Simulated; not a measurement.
# Ir4Sb12, a composed functional: a self-consistent calculation at fixed positions

Program: an electronic-structure code (development build), plane waves with its own PAW datasets. The cell is a known structure type with other elements put in, at an estimated volume. It was generated, and needn't be a real material.

## Input

Lengths are in Å, energies in eV and positions fractional. Keys for the starting density, mixing and convergence are left out.

```yaml
crystal:
  lattice:
    - [-4.510703, 4.510703, 4.510703]
    - [4.510703, -4.510703, 4.510703]
    - [4.510703, 4.510703, -4.510703]
  atoms:
    - { symbol: Ir, position: [0.5, 0.5, 0.5] }
    - { symbol: Ir, position: [0.0, 0.0, 0.5] }
    - { symbol: Ir, position: [0.5, 0.0, 0.0] }
    - { symbol: Ir, position: [0.0, 0.5, 0.0] }
    - { symbol: Sb, position: [0.4953, 0.1602, 0.3351] }
    - { symbol: Sb, position: [0.8251, 0.1602, 0.6649] }
    - { symbol: Sb, position: [0.5047, 0.8398, 0.6649] }
    - { symbol: Sb, position: [0.1749, 0.8398, 0.3351] }
    - { symbol: Sb, position: [0.3351, 0.4953, 0.1602] }
    - { symbol: Sb, position: [0.6649, 0.8251, 0.1602] }
    - { symbol: Sb, position: [0.6649, 0.5047, 0.8398] }
    - { symbol: Sb, position: [0.3351, 0.1749, 0.8398] }
    - { symbol: Sb, position: [0.1602, 0.3351, 0.4953] }
    - { symbol: Sb, position: [0.1602, 0.6649, 0.8251] }
    - { symbol: Sb, position: [0.8398, 0.6649, 0.5047] }
    - { symbol: Sb, position: [0.8398, 0.3351, 0.1749] }
kpoints:
  mp_grid: { grid: [3, 3, 3], shift: [0.0, 0.0, 0.0] }
magnetization:
  spin_polarized: false
scf:
  occupations: { method: fermi_dirac }
  lower_state_search: "off"
hamiltonian:
  pseudopotentials: { kind: paw }
  xc: { exchange: r2scan, correlation: pbesol }
basis:
  ecutwfc: 500
```

## Result

- Free energy: -125953.0908 eV per cell, -7872.0682 eV per atom (its zero depends on the PAW datasets)
- Energy extrapolated to zero smearing: -125953.0901 eV per cell
- Valence electrons: 248
- k-points at the start of the run: 4
- Spin: not polarised

Electrons near each atom are the smooth valence density's integral over a sphere (radii in Å: Ir 1.40, Sb 1.40). The spheres may overlap, only waves up to 11 Å⁻¹ are summed, and the values aren't ionic charges.

| Atom | Electrons |
|---|---|
| Ir 1 | 16.59 |
| Ir 2 | 16.59 |
| Ir 3 | 16.59 |
| Ir 4 | 16.59 |
| Sb 5 | 13.32 |
| Sb 6 | 13.32 |
| Sb 7 | 13.32 |
| Sb 8 | 13.32 |
| Sb 9 | 13.32 |
| Sb 10 | 13.32 |
| Sb 11 | 13.32 |
| Sb 12 | 13.32 |
| Sb 13 | 13.32 |
| Sb 14 | 13.32 |
| Sb 15 | 13.32 |
| Sb 16 | 13.32 |

Long-wave Fourier components of the smooth valence density, as its integral over the cell times exp(-iG·r), in electrons:

| h k l | d, Å | Re | Im |
|---|---|---|---|
| 0 0 1 | 6.379 | -12.9 | 0.00 |
| 0 1 0 | 6.379 | -12.9 | 0.00 |
| 0 1 -1 | 6.379 | -12.9 | 0.00 |
| 1 0 0 | 6.379 | -12.9 | 0.00 |
| 1 0 -1 | 6.379 | -12.9 | 0.00 |
| 1 -1 0 | 6.379 | -12.9 | 0.00 |
| 1 1 -1 | 4.511 | -49.2 | 0.00 |
| 1 -1 1 | 4.511 | -49.2 | 0.00 |
| 1 -1 -1 | 4.511 | -49.2 | 0.00 |
| 0 1 1 | 3.683 | -12.9 | 0.00 |
| 0 1 -2 | 3.683 | -12.9 | 0.00 |
| 0 2 -1 | 3.683 | -12.9 | 0.00 |
| 1 0 1 | 3.683 | -12.9 | 0.00 |
| 1 0 -2 | 3.683 | -12.9 | 0.00 |

This state isn't known to be the ground state.
